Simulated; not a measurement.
# Ag, LC-ωPBE: a self-consistent calculation at fixed positions

Program: an electronic-structure code (development build), plane waves with its own PAW datasets. The system is an isolated atom, molecule or cluster in a periodic box.

## Input

Lengths are in Å, energies in eV and positions fractional. Keys for the starting density, mixing and convergence are left out.

```yaml
crystal:
  lattice:
    - [7.15844, 0.0, 0.0]
    - [0.0, 7.15844, 0.0]
    - [0.0, 0.0, 7.15844]
  atoms:
    - { symbol: Ag, position: [0.5, 0.5, 0.5], spin: 1.0 }
kpoints:
  mp_grid: { grid: [1, 1, 1], shift: [0, 0, 0] }
magnetization:
  spin_polarized: true
scf:
  occupations: { method: fermi_dirac }
hamiltonian:
  pseudopotentials: { kind: paw }
  xc: lc_wpbe
basis:
  ecutwfc: 420
```

## Result

- Free energy: -7586.3758 eV per cell, -7586.3758 eV per atom (its zero depends on the PAW datasets)
- Energy extrapolated to zero smearing: -7586.3758 eV per cell
- Valence electrons: 19
- k-points at the start of the run: 1
- Spin: collinear
- Total spin moment of the cell: about 1.0 μB

Electrons near each atom are the smooth valence density's integral over a sphere (radii in Å: Ag 1.40). The spheres may overlap, only waves up to 11 Å⁻¹ are summed, and the values aren't ionic charges. The spin moments are the program's own, from other spheres that don't overlap.

| Atom | Electrons | Spin moment, μB |
|---|---|---|
| Ag 1 | 17.80 | 0.94 |

Long-wave Fourier components of the smooth valence density, as its integral over the cell times exp(-iG·r), in electrons:

| h k l | d, Å | Re | Im |
|---|---|---|---|
| 0 0 1 | 7.158 | -17.5 | 0.00 |
| 0 1 0 | 7.158 | -17.5 | 0.00 |
| 1 0 0 | 7.158 | -17.5 | 0.00 |
| 0 1 1 | 5.062 | 16.2 | 0.00 |
| 0 1 -1 | 5.062 | 16.2 | 0.00 |
| 1 0 1 | 5.062 | 16.2 | 0.00 |
| 1 0 -1 | 5.062 | 16.2 | 0.00 |
| 1 1 0 | 5.062 | 16.2 | 0.00 |
| 1 -1 0 | 5.062 | 16.2 | 0.00 |
| 1 1 1 | 4.133 | -15.1 | 0.00 |
| 1 1 -1 | 4.133 | -15.1 | 0.00 |
| 1 -1 1 | 4.133 | -15.1 | 0.00 |
| 1 -1 -1 | 4.133 | -15.1 | 0.00 |
| 0 0 2 | 3.579 | 14.2 | 0.00 |

This state isn't known to be the ground state.
